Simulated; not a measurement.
# Cs2Os4Br6, r2SCAN: a self-consistent calculation at fixed positions

Program: an electronic-structure code (development build), plane waves with its own PAW datasets. The cell is a known structure type with other elements put in, at an estimated volume. It was generated, and needn't be a real material.

## Input

Lengths are in Å, energies in eV and positions fractional. Keys for the starting density, mixing and convergence are left out.

```yaml
crystal:
  lattice:
    - [4.947328, 6.188545, 0.0]
    - [4.947328, -6.188545, 0.0]
    - [0.0, 0.0, -5.826999]
  atoms:
    - { symbol: Cs, position: [0.678, 0.322, 0.75] }
    - { symbol: Cs, position: [0.322, 0.678, 0.25] }
    - { symbol: Os, position: [0.844, 0.844, 0.0] }
    - { symbol: Os, position: [0.156, 0.156, 0.5] }
    - { symbol: Os, position: [0.156, 0.156, 0.0] }
    - { symbol: Os, position: [0.844, 0.844, 0.5] }
    - { symbol: Br, position: [0.1181, 0.8819, 0.75] }
    - { symbol: Br, position: [0.8819, 0.1181, 0.25] }
    - { symbol: Br, position: [0.596, 0.8332, 0.75] }
    - { symbol: Br, position: [0.404, 0.1668, 0.25] }
    - { symbol: Br, position: [0.8332, 0.596, 0.25] }
    - { symbol: Br, position: [0.1668, 0.404, 0.75] }
kpoints:
  mp_grid: { grid: [3, 3, 3], shift: [0.5, 0.5, 0.5] }
magnetization:
  spin_polarized: false
scf:
  occupations: { method: cold, width: 0.0316 }
  lower_state_search: "off"
hamiltonian:
  pseudopotentials: { kind: paw }
  xc: r2scan
basis:
  ecutwfc: 500
```

## Result

- Free energy: -73713.4670 eV per cell, -6142.7889 eV per atom (its zero depends on the PAW datasets)
- Energy extrapolated to zero smearing: -73713.4657 eV per cell
- Valence electrons: 124
- k-points at the start of the run: 8
- Spin: not polarised

Electrons near each atom are the smooth valence density's integral over a sphere (radii in Å: Cs 1.40, Os 1.40, Br 1.40). The spheres may overlap, only waves up to 11 Å⁻¹ are summed, and the values aren't ionic charges.

| Atom | Electrons |
|---|---|
| Cs 1 | 6.68 |
| Cs 2 | 6.68 |
| Os 3 | 14.83 |
| Os 4 | 14.83 |
| Os 5 | 14.83 |
| Os 6 | 14.83 |
| Br 7 | 6.27 |
| Br 8 | 6.27 |
| Br 9 | 6.30 |
| Br 10 | 6.30 |
| Br 11 | 6.30 |
| Br 12 | 6.30 |

Long-wave Fourier components of the smooth valence density, as its integral over the cell times exp(-iG·r), in electrons:

| h k l | d, Å | Re | Im |
|---|---|---|---|
| 0 1 0 | 7.729 | 31.0 | 0.00 |
| 1 0 0 | 7.729 | 31.0 | 0.00 |
| 1 -1 0 | 6.189 | 50.1 | 0.00 |
| 1 1 0 | 4.947 | -16.6 | 0.00 |
| 0 1 1 | 4.653 | 0.45 | 0.00 |
| 0 1 -1 | 4.653 | -0.45 | 0.00 |
| 1 0 1 | 4.653 | -0.45 | 0.00 |
| 1 0 -1 | 4.653 | 0.45 | 0.00 |
| 1 -1 1 | 4.242 | -1.25 | 0.00 |
| 1 -1 -1 | 4.242 | 1.25 | 0.00 |
| 0 2 0 | 3.864 | -23.0 | 0.00 |
| 2 0 0 | 3.864 | -23.0 | 0.00 |
| 1 -2 0 | 3.808 | 30.7 | 0.00 |
| 2 -1 0 | 3.808 | 30.7 | 0.00 |

This state isn't known to be the ground state.
